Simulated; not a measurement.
# Co4Ag4S4, PBE with spin-orbit coupling: a self-consistent calculation at fixed positions

Program: an electronic-structure code (development build), plane waves with its own PAW datasets. The cell is a known structure type with other elements put in, at an estimated volume. It was generated, and needn't be a real material.

## Input

Lengths are in Å, energies in eV and positions fractional. Keys for the starting density, mixing and convergence are left out.

```yaml
crystal:
  lattice:
    - [5.645022, 0.0, 0.0]
    - [0.0, 5.645022, 0.0]
    - [0.0, 0.0, 5.645022]
  atoms:
    - { symbol: Co, position: [0.9944, 0.9944, 0.9944] }
    - { symbol: Co, position: [0.5056, 0.0056, 0.4944] }
    - { symbol: Co, position: [0.4944, 0.5056, 0.0056] }
    - { symbol: Co, position: [0.0056, 0.4944, 0.5056] }
    - { symbol: Ag, position: [0.6182, 0.6182, 0.6182] }
    - { symbol: Ag, position: [0.8818, 0.3818, 0.1182] }
    - { symbol: Ag, position: [0.1182, 0.8818, 0.3818] }
    - { symbol: Ag, position: [0.3818, 0.1182, 0.8818] }
    - { symbol: S, position: [0.3849, 0.3849, 0.3849] }
    - { symbol: S, position: [0.1151, 0.6151, 0.8849] }
    - { symbol: S, position: [0.8849, 0.1151, 0.6151] }
    - { symbol: S, position: [0.6151, 0.8849, 0.1151] }
kpoints:
  mp_grid: { grid: [3, 3, 3], shift: [0.0, 0.0, 0.0] }
magnetization:
  noncollinear: true
  spin_orbit: true
scf:
  occupations: { method: fermi_dirac }
hamiltonian:
  pseudopotentials: { kind: paw_fr }
  xc: pbe
basis:
  ecutwfc: 420
```

## Result

- Free energy: -54478.4816 eV per cell, -4539.8735 eV per atom (its zero depends on the PAW datasets)
- Energy extrapolated to zero smearing: -54478.2298 eV per cell
- Valence electrons: 168
- k-points at the start of the run: 4
- Spin: spinor wavefunctions, with every site's spin moment under 0.01 μB

Electrons near each atom are the smooth valence density's integral over a sphere (radii in Å: Co 1.39, Ag 1.40, S 1.32). The spheres may overlap, only waves up to 11 Å⁻¹ are summed, and the values aren't ionic charges.

| Atom | Electrons |
|---|---|
| Co 1 | 16.94 |
| Co 2 | 16.94 |
| Co 3 | 16.94 |
| Co 4 | 16.94 |
| Ag 5 | 18.37 |
| Ag 6 | 18.37 |
| Ag 7 | 18.37 |
| Ag 8 | 18.37 |
| S 9 | 5.47 |
| S 10 | 5.47 |
| S 11 | 5.47 |
| S 12 | 5.47 |

Long-wave Fourier components of the smooth valence density, as its integral over the cell times exp(-iG·r), in electrons:

| h k l | d, Å | Re | Im |
|---|---|---|---|
| 0 1 1 | 3.992 | 0.00 | -20.2 |
| 0 1 -1 | 3.992 | 0.00 | -20.2 |
| 1 0 1 | 3.992 | 0.00 | -20.2 |
| 1 0 -1 | 3.992 | 0.00 | 20.2 |
| 1 1 0 | 3.992 | 0.00 | -20.2 |
| 1 -1 0 | 3.992 | 0.00 | -20.2 |
| 1 1 1 | 3.259 | 26.1 | -13.0 |
| 1 1 -1 | 3.259 | 26.1 | 13.0 |
| 1 -1 1 | 3.259 | 26.1 | 13.0 |
| 1 -1 -1 | 3.259 | 26.1 | -13.0 |
| 0 0 2 | 2.822 | 54.0 | 0.00 |
| 0 2 0 | 2.822 | 54.0 | 0.00 |
| 2 0 0 | 2.822 | 54.0 | 0.00 |
| 0 1 2 | 2.525 | 0.00 | 29.9 |

A later search on this cell and these settings reached a state 30 meV per atom lower, so the state above isn't the ground state.
